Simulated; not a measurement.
# FSe, PBE0: a self-consistent calculation at fixed positions

Program: an electronic-structure code (development build), plane waves with its own PAW datasets. The cell is a known structure type with other elements put in, at an estimated volume. It was generated, and needn't be a real material.

## Input

Lengths are in Å, energies in eV and positions fractional. Keys for the starting density, mixing and convergence are left out.

```yaml
crystal:
  lattice:
    - [0.0, 2.525368, 2.525368]
    - [2.525368, 0.0, 2.525368]
    - [2.525368, 2.525368, 0.0]
  atoms:
    - { symbol: F, position: [0.0, 0.0, 0.0] }
    - { symbol: Se, position: [0.5, 0.5, 0.5] }
kpoints:
  mp_grid: { grid: [4, 4, 4], shift: [0, 0, 0] }
magnetization:
  spin_polarized: false
scf:
  occupations: { method: fermi_dirac, width: 0.0132 }
hamiltonian:
  pseudopotentials: { kind: paw }
  xc: pbe0
basis:
  ecutwfc: 420
```

## Result

The hybrid ran on the mesh above. Its free energy and density were then corrected to a 6×6×6 mesh, by adding the change that a PBE run showed between the two meshes.

- Free energy: -6273.7636 eV per cell, -3136.8818 eV per atom (its zero depends on the PAW datasets)
- Valence electrons: 23
- k-points at the start of the run: 8
- Spin: not polarised

Electrons near each atom are the smooth valence density's integral over a sphere (radii in Å: F 0.96, Se 1.40). The spheres may overlap, only waves up to 11 Å⁻¹ are summed, and the values aren't ionic charges.

| Atom | Electrons |
|---|---|
| F 1 | 6.58 |
| Se 2 | 14.37 |

Long-wave Fourier components of the smooth valence density, as its integral over the cell times exp(-iG·r), in electrons:

| h k l | d, Å | Re | Im |
|---|---|---|---|
| 0 0 1 | 2.916 | -5.16 | 0.00 |
| 0 1 0 | 2.916 | -5.16 | 0.00 |
| 1 0 0 | 2.916 | -5.16 | 0.00 |
| 1 1 1 | 2.916 | -5.16 | 0.00 |
| 0 1 1 | 2.525 | 14.4 | 0.00 |
| 1 0 1 | 2.525 | 14.4 | 0.00 |
| 1 1 0 | 2.525 | 14.4 | 0.00 |
| 0 1 -1 | 1.786 | 10.4 | 0.00 |
| 1 0 -1 | 1.786 | 10.4 | 0.00 |
| 1 1 2 | 1.786 | 10.4 | 0.00 |
| 1 2 1 | 1.786 | 10.4 | 0.00 |
| 1 -1 0 | 1.786 | 10.4 | 0.00 |
| 2 1 1 | 1.786 | 10.4 | 0.00 |
| 0 1 2 | 1.523 | -3.11 | 0.00 |

A later search on this cell and these settings reached a state 48 meV per atom lower, so the state above isn't the ground state.
